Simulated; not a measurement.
# Hg4Ag4V4O16, PBE: a self-consistent calculation at fixed positions

Program: an electronic-structure code (development build), plane waves with its own PAW datasets. The cell is strained, with displaced atoms. It was generated, and needn't be a real material.

## Input

Lengths are in Å, energies in eV and positions fractional. Keys for the starting density, mixing and convergence are left out.

```yaml
crystal:
  lattice:
    - [4.58099, 2.782026, 7.231149]
    - [5.0707, -2.975454, 0.137536]
    - [0.280327, 5.770855, -7.120816]
  atoms:
    - { symbol: Hg, position: [0.262719, 0.742006, 0.756247] }
    - { symbol: Hg, position: [0.742876, 0.216747, 0.241792] }
    - { symbol: Hg, position: [0.497509, 0.492811, 0.508477] }
    - { symbol: Hg, position: [0.01554, 0.997133, 0.008232] }
    - { symbol: Ag, position: [0.198348, 0.097048, 0.452459] }
    - { symbol: Ag, position: [0.693126, 0.585089, 0.938481] }
    - { symbol: Ag, position: [0.293968, 0.417556, 0.0558] }
    - { symbol: Ag, position: [0.791171, 0.91185, 0.558584] }
    - { symbol: V, position: [0.462829, 0.905512, 0.21714] }
    - { symbol: V, position: [0.97127, 0.412506, 0.724778] }
    - { symbol: V, position: [0.040782, 0.593906, 0.290403] }
    - { symbol: V, position: [0.544882, 0.116228, 0.782365] }
    - { symbol: O, position: [0.27705, 0.019991, 0.056482] }
    - { symbol: O, position: [0.793606, 0.500761, 0.559073] }
    - { symbol: O, position: [0.413159, 0.296293, 0.637579] }
    - { symbol: O, position: [0.900561, 0.790553, 0.134816] }
    - { symbol: O, position: [0.087189, 0.667766, 0.833418] }
    - { symbol: O, position: [0.587575, 0.15486, 0.335212] }
    - { symbol: O, position: [0.46848, 0.78561, 0.71999] }
    - { symbol: O, position: [0.942505, 0.297403, 0.197245] }
    - { symbol: O, position: [0.037763, 0.723075, 0.478308] }
    - { symbol: O, position: [0.515815, 0.231286, 0.968877] }
    - { symbol: O, position: [0.092456, 0.132014, 0.63229] }
    - { symbol: O, position: [0.608661, 0.642147, 0.148871] }
    - { symbol: O, position: [0.414949, 0.796726, 0.350022] }
    - { symbol: O, position: [0.916805, 0.302618, 0.872113] }
    - { symbol: O, position: [0.236083, 0.540553, 0.295387] }
    - { symbol: O, position: [0.760945, 0.010776, 0.789915] }
kpoints:
  mp_grid: { grid: [3, 4, 3], shift: [0.0, 0.0, 0.0] }
magnetization:
  spin_polarized: false
scf:
  occupations: { method: fermi_dirac, width: 0.0575 }
  lower_state_search: "off"
hamiltonian:
  pseudopotentials: { kind: paw }
  xc: pbe
basis:
  ecutwfc: 420
```

## Result

- Free energy: -106335.7760 eV per cell, -3797.7063 eV per atom (its zero depends on the PAW datasets)
- Energy extrapolated to zero smearing: -106335.7757 eV per cell
- Valence electrons: 304
- k-points at the start of the run: 19
- Spin: not polarised

Electrons near each atom are the smooth valence density's integral over a sphere (radii in Å: Hg 1.40, Ag 1.40, V 1.40, O 0.95). The spheres may overlap, only waves up to 11 Å⁻¹ are summed, and the values aren't ionic charges.

| Atom | Electrons |
|---|---|
| Hg 1 | 18.47 |
| Hg 2 | 18.47 |
| Hg 3 | 18.46 |
| Hg 4 | 18.55 |
| Ag 5 | 17.89 |
| Ag 6 | 17.90 |
| Ag 7 | 17.86 |
| Ag 8 | 17.90 |
| V 9 | 13.45 |
| V 10 | 13.25 |
| V 11 | 14.04 |
| V 12 | 13.51 |
| O 13 | 5.61 |
| O 14 | 5.59 |
| O 15 | 5.63 |
| O 16 | 5.54 |
| O 17 | 5.63 |
| O 18 | 5.63 |
| O 19 | 5.58 |
| O 20 | 5.57 |
| O 21 | 5.68 |
| O 22 | 5.62 |
| O 23 | 5.56 |
| O 24 | 5.55 |
| O 25 | 5.58 |
| O 26 | 5.54 |
| O 27 | 5.70 |
| O 28 | 5.60 |

Long-wave Fourier components of the smooth valence density, as its integral over the cell times exp(-iG·r), in electrons:

| h k l | d, Å | Re | Im |
|---|---|---|---|
| 0 0 1 | 8.155 | 2.05 | 1.91 |
| 1 0 0 | 8.029 | -1.69 | -1.60 |
| 1 0 -1 | 7.115 | 7.19 | 1.60 |
| 0 1 0 | 5.478 | 0.20 | -0.41 |
| 1 1 -1 | 5.390 | 0.13 | -5.24 |
| 0 1 -1 | 5.077 | 7.61 | -1.78 |
| 1 1 0 | 5.016 | 20.6 | 5.08 |
| 1 0 1 | 4.918 | 7.59 | 4.55 |
| 1 0 -2 | 4.301 | 1.73 | -4.20 |
| 2 0 -1 | 4.245 | 1.14 | -2.22 |
| 1 -1 0 | 4.155 | -1.32 | 1.08 |
| 0 1 1 | 4.155 | -16.9 | -4.31 |
| 1 1 -2 | 4.111 | 2.37 | -10.2 |
| 0 0 2 | 4.077 | -0.44 | -7.32 |

This state isn't known to be the ground state.
